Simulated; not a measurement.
# Cu2Br2S2, PBEsol: a self-consistent calculation at fixed positions

Program: an electronic-structure code (development build), plane waves with its own PAW datasets. The cell is a known structure type with other elements put in, then strained and with its atoms displaced. It was generated, and needn't be a real material.

## Input

Lengths are in Å, energies in eV and positions fractional. Keys for the starting density, mixing and convergence are left out.

```yaml
crystal:
  lattice:
    - [2.113753, 3.418753, -0.030978]
    - [2.088092, -3.403013, 0.043849]
    - [-0.025264, 0.090093, -8.344312]
  atoms:
    - { symbol: Cu, position: [0.447866, 0.589811, 0.742931] }
    - { symbol: Cu, position: [0.538986, 0.413383, 0.241682] }
    - { symbol: Br, position: [0.997439, 0.035747, 0.487178] }
    - { symbol: Br, position: [0.010418, 0.025524, 0.99946] }
    - { symbol: S, position: [0.763624, 0.226639, 0.732688] }
    - { symbol: S, position: [0.239846, 0.797068, 0.24541] }
kpoints:
  mp_grid: { grid: [5, 5, 2], shift: [0.0, 0.0, 0.0] }
magnetization:
  spin_polarized: false
scf:
  occupations: { method: fermi_dirac, width: 0.0853 }
  lower_state_search: "off"
hamiltonian:
  pseudopotentials: { kind: paw }
  xc: pbesol
basis:
  ecutwfc: 420
```

## Result

- Free energy: -20419.4627 eV per cell, -3403.2438 eV per atom (its zero depends on the PAW datasets)
- Energy extrapolated to zero smearing: -20419.4464 eV per cell
- Valence electrons: 64
- k-points at the start of the run: 26
- Spin: not polarised

Electrons near each atom are the smooth valence density's integral over a sphere (radii in Å: Cu 1.40, Br 1.40, S 1.32). The spheres may overlap, only waves up to 11 Å⁻¹ are summed, and the values aren't ionic charges.

| Atom | Electrons |
|---|---|
| Cu 1 | 18.45 |
| Cu 2 | 18.51 |
| Br 3 | 6.01 |
| Br 4 | 5.95 |
| S 5 | 5.28 |
| S 6 | 5.29 |

Long-wave Fourier components of the smooth valence density, as its integral over the cell times exp(-iG·r), in electrons:

| h k l | d, Å | Re | Im |
|---|---|---|---|
| 0 0 1 | 8.343 | -0.25 | -0.49 |
| 0 0 2 | 4.171 | -31.4 | -3.47 |
| 1 0 0 | 3.590 | -22.1 | -1.43 |
| 0 1 0 | 3.565 | -17.9 | -1.24 |
| 1 -1 0 | 3.410 | 21.2 | 1.80 |
| 1 0 1 | 3.305 | 2.55 | -0.11 |
| 0 1 -1 | 3.298 | 10.2 | 0.35 |
| 1 0 -1 | 3.290 | -2.84 | -0.42 |
| 0 1 1 | 3.259 | -10.4 | -0.68 |
| 1 -1 1 | 3.181 | -23.2 | -3.01 |
| 1 -1 -1 | 3.133 | 23.8 | -0.15 |
| 0 0 3 | 2.781 | 0.29 | -0.49 |
| 0 1 -2 | 2.733 | 27.4 | -3.65 |
| 1 0 2 | 2.729 | 31.1 | 3.95 |

This state isn't known to be the ground state.
